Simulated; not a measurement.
# Sb3RuHf2, r2SCAN: a self-consistent calculation at fixed positions

Program: an electronic-structure code (development build), plane waves with its own PAW datasets. The cell is a known structure type with other elements put in, then strained and with its atoms displaced. It was generated, and needn't be a real material.

## Input

Lengths are in Å, energies in eV and positions fractional. Keys for the starting density, mixing and convergence are left out.

```yaml
crystal:
  lattice:
    - [3.803196, -0.018956, -0.03391]
    - [-0.018956, 3.892859, 0.076411]
    - [-0.074318, 0.167464, 8.272786]
  atoms:
    - { symbol: Sb, position: [0.486833, 0.492577, 0.011111] }
    - { symbol: Ru, position: [0.996878, 0.005793, 0.995628] }
    - { symbol: Hf, position: [0.995834, 0.459183, 0.730106] }
    - { symbol: Hf, position: [0.49775, 0.964046, 0.2758] }
    - { symbol: Sb, position: [0.003695, 0.509297, 0.383499] }
    - { symbol: Sb, position: [0.45838, 0.000117, 0.63063] }
kpoints:
  mp_grid: { grid: [5, 5, 2], shift: [0.5, 0.5, 0.5] }
magnetization:
  spin_polarized: false
scf:
  occupations: { method: fermi_dirac }
  lower_state_search: "off"
hamiltonian:
  pseudopotentials: { kind: paw }
  xc: r2scan
basis:
  ecutwfc: 500
```

## Result

- Free energy: -56855.3770 eV per cell, -9475.8962 eV per atom (its zero depends on the PAW datasets)
- Energy extrapolated to zero smearing: -56855.3081 eV per cell
- Valence electrons: 113
- k-points at the start of the run: 25
- Spin: not polarised

Electrons near each atom are the smooth valence density's integral over a sphere (radii in Å: Sb 1.40, Ru 1.40, Hf 1.40). The spheres may overlap, only waves up to 11 Å⁻¹ are summed, and the values aren't ionic charges.

| Atom | Electrons |
|---|---|
| Sb 1 | 13.40 |
| Ru 2 | 15.24 |
| Hf 3 | 24.13 |
| Hf 4 | 24.09 |
| Sb 5 | 13.44 |
| Sb 6 | 13.42 |

Long-wave Fourier components of the smooth valence density, as its integral over the cell times exp(-iG·r), in electrons:

| h k l | d, Å | Re | Im |
|---|---|---|---|
| 0 0 1 | 8.267 | 1.99 | 0.44 |
| 0 0 2 | 4.133 | -16.0 | 0.55 |
| 0 1 0 | 3.890 | 1.28 | -0.93 |
| 1 0 0 | 3.803 | 1.52 | -3.41 |
| 0 1 1 | 3.575 | 10.5 | -23.2 |
| 1 0 -1 | 3.478 | -0.01 | -23.5 |
| 0 1 -1 | 3.467 | -8.41 | 20.1 |
| 1 0 1 | 3.432 | 1.82 | 26.0 |
| 0 1 2 | 2.891 | -3.33 | -6.33 |
| 1 0 -2 | 2.823 | 3.85 | -9.40 |
| 0 1 -2 | 2.778 | 2.26 | 5.80 |
| 1 0 2 | 2.774 | -0.01 | 8.13 |
| 0 0 3 | 2.756 | 41.9 | -3.26 |
| 1 -1 0 | 2.732 | -30.8 | 5.55 |

This state isn't known to be the ground state.
